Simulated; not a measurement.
# Zn2Ag2F6, PBE: a self-consistent calculation at fixed positions

Program: an electronic-structure code (development build), plane waves with its own PAW datasets. The cell is strained, with displaced atoms. It was generated, and needn't be a real material.

## Input

Lengths are in Å, energies in eV and positions fractional. Keys for the starting density, mixing and convergence are left out.

```yaml
crystal:
  lattice:
    - [7.925666, -0.0438, 0.030913]
    - [-0.0219, 3.877735, -0.030699]
    - [0.015457, -0.030699, 3.89554]
  atoms:
    - { symbol: Zn, position: [0.213442, 0.521597, 0.573639] }
    - { symbol: Zn, position: [0.750374, 0.505767, 0.483615] }
    - { symbol: Ag, position: [0.011304, 0.996977, 0.00371] }
    - { symbol: Ag, position: [0.477541, 0.047622, 0.979213] }
    - { symbol: F, position: [0.241079, 0.532217, 0.075837] }
    - { symbol: F, position: [0.744093, 0.419668, 0.043071] }
    - { symbol: F, position: [0.967437, 0.49915, 0.525857] }
    - { symbol: F, position: [0.512077, 0.490945, 0.534136] }
    - { symbol: F, position: [0.242298, 0.995484, 0.530043] }
    - { symbol: F, position: [0.758382, 0.977107, 0.460788] }
kpoints:
  mp_grid: { grid: [3, 5, 5], shift: [0.0, 0.0, 0.0] }
magnetization:
  spin_polarized: false
scf:
  occupations: { method: fermi_dirac }
  lower_state_search: "off"
hamiltonian:
  pseudopotentials: { kind: paw }
  xc: pbe
basis:
  ecutwfc: 420
```

## Result

- Free energy: -26667.6672 eV per cell, -2666.7667 eV per atom (its zero depends on the PAW datasets)
- Energy extrapolated to zero smearing: -26667.6639 eV per cell
- Valence electrons: 104
- k-points at the start of the run: 38
- Spin: not polarised

Electrons near each atom are the smooth valence density's integral over a sphere (radii in Å: Zn 1.40, Ag 1.40, F 0.96). The spheres may overlap, only waves up to 11 Å⁻¹ are summed, and the values aren't ionic charges.

| Atom | Electrons |
|---|---|
| Zn 1 | 11.96 |
| Zn 2 | 13.22 |
| Ag 3 | 17.74 |
| Ag 4 | 17.74 |
| F 5 | 6.73 |
| F 6 | 6.78 |
| F 7 | 6.81 |
| F 8 | 6.70 |
| F 9 | 6.74 |
| F 10 | 6.76 |

Long-wave Fourier components of the smooth valence density, as its integral over the cell times exp(-iG·r), in electrons:

| h k l | d, Å | Re | Im |
|---|---|---|---|
| 1 0 0 | 7.925 | 3.32 | -1.44 |
| 2 0 0 | 3.963 | -1.80 | -1.70 |
| 0 0 1 | 3.895 | -1.09 | 2.32 |
| 0 1 0 | 3.877 | -1.35 | -3.50 |
| 1 0 1 | 3.506 | 4.13 | -6.83 |
| 1 -1 0 | 3.498 | -4.44 | -9.44 |
| 1 0 -1 | 3.485 | -8.26 | -3.55 |
| 1 1 0 | 3.468 | 2.90 | 0.83 |
| 2 0 1 | 2.789 | 29.3 | 7.38 |
| 2 -1 0 | 2.787 | 26.1 | 8.85 |
| 0 1 -1 | 2.770 | 29.5 | -6.44 |
| 2 0 -1 | 2.767 | 27.5 | -2.26 |
| 2 1 0 | 2.756 | 28.5 | 0.50 |
| 0 1 1 | 2.727 | 29.2 | -6.73 |

This state isn't known to be the ground state.
